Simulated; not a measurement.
# CaVO3, a composed functional: a self-consistent calculation at fixed positions

Program: an electronic-structure code (development build), plane waves with its own PAW datasets. The cell is a known structure type with other elements put in, then strained and with its atoms displaced. It was generated, and needn't be a real material.

## Input

Lengths are in Å, energies in eV and positions fractional. Keys for the starting density, mixing and convergence are left out.

```yaml
crystal:
  lattice:
    - [3.722361, -0.004217, -0.000331]
    - [-0.004217, 3.725709, 0.001451]
    - [-0.000331, 0.001451, 3.724507]
  atoms:
    - { symbol: Ca, position: [0.954985, 0.982886, 0.987388], spin: 0.0 }
    - { symbol: V, position: [0.504498, 0.52836, 0.504244], spin: 2.0 }
    - { symbol: O, position: [0.540748, 0.989581, 0.508894], spin: 0.0 }
    - { symbol: O, position: [0.019026, 0.508569, 0.5022], spin: 0.0 }
    - { symbol: O, position: [0.523784, 0.507321, 0.989963], spin: 0.0 }
kpoints:
  mp_grid: { grid: [5, 5, 5], shift: [0, 0, 0] }
magnetization:
  spin_polarized: true
scf:
  occupations: { method: fermi_dirac }
hamiltonian:
  pseudopotentials: { kind: paw }
  xc:
    exchange: hjs_pbesol
    correlation: pbesol
    exx: { coeff: 0.215, omega: 0.154 }
basis:
  ecutwfc: 420
```

## Result

- Free energy: -6384.5249 eV per cell, -1276.9050 eV per atom (its zero depends on the PAW datasets)
- Energy extrapolated to zero smearing: -6384.5153 eV per cell
- Valence electrons: 41
- k-points at the start of the run: 63
- Spin: collinear
- Total spin moment of the cell: about 1.0 μB

Electrons near each atom are the smooth valence density's integral over a sphere (radii in Å: Ca 1.40, V 1.40, O 0.95). The spheres may overlap, only waves up to 11 Å⁻¹ are summed, and the values aren't ionic charges. The spin moments are the program's own, from other spheres that don't overlap.

| Atom | Electrons | Spin moment, μB |
|---|---|---|
| Ca 1 | 8.50 | 0.01 |
| V 2 | 14.36 | 0.71 |
| O 3 | 5.85 | -0.02 |
| O 4 | 5.82 | -0.02 |
| O 5 | 5.83 | -0.02 |

Long-wave Fourier components of the smooth valence density, as the integral over the cell of the density times exp(-iG·r), in electrons:

| h k l | d, Å | Re | Im |
|---|---|---|---|
| 0 1 0 | 3.726 | -7.72 | 3.23 |
| 0 0 1 | 3.724 | -7.83 | 1.45 |
| 1 0 0 | 3.722 | -7.88 | 3.56 |
| 1 -1 0 | 2.636 | 8.30 | 3.17 |
| 0 1 1 | 2.635 | 7.98 | -0.99 |
| 1 0 -1 | 2.633 | 8.17 | 1.52 |
| 0 1 -1 | 2.633 | 8.20 | -1.20 |
| 1 0 1 | 2.633 | 7.76 | 1.02 |
| 1 1 0 | 2.630 | 7.76 | 1.09 |
| 1 -1 -1 | 2.152 | 7.83 | -2.34 |
| 1 -1 1 | 2.151 | 7.58 | -1.42 |
| 1 1 1 | 2.149 | 7.45 | 1.33 |
| 1 1 -1 | 2.148 | 7.63 | 0.47 |
| 0 2 0 | 1.863 | 16.1 | -1.29 |

A later search on this cell and these settings reached a state 19 meV per atom lower, so the state above isn't the ground state. A hybrid can settle in a wrong state on a partly filled d or f shell, so these values are doubtful.
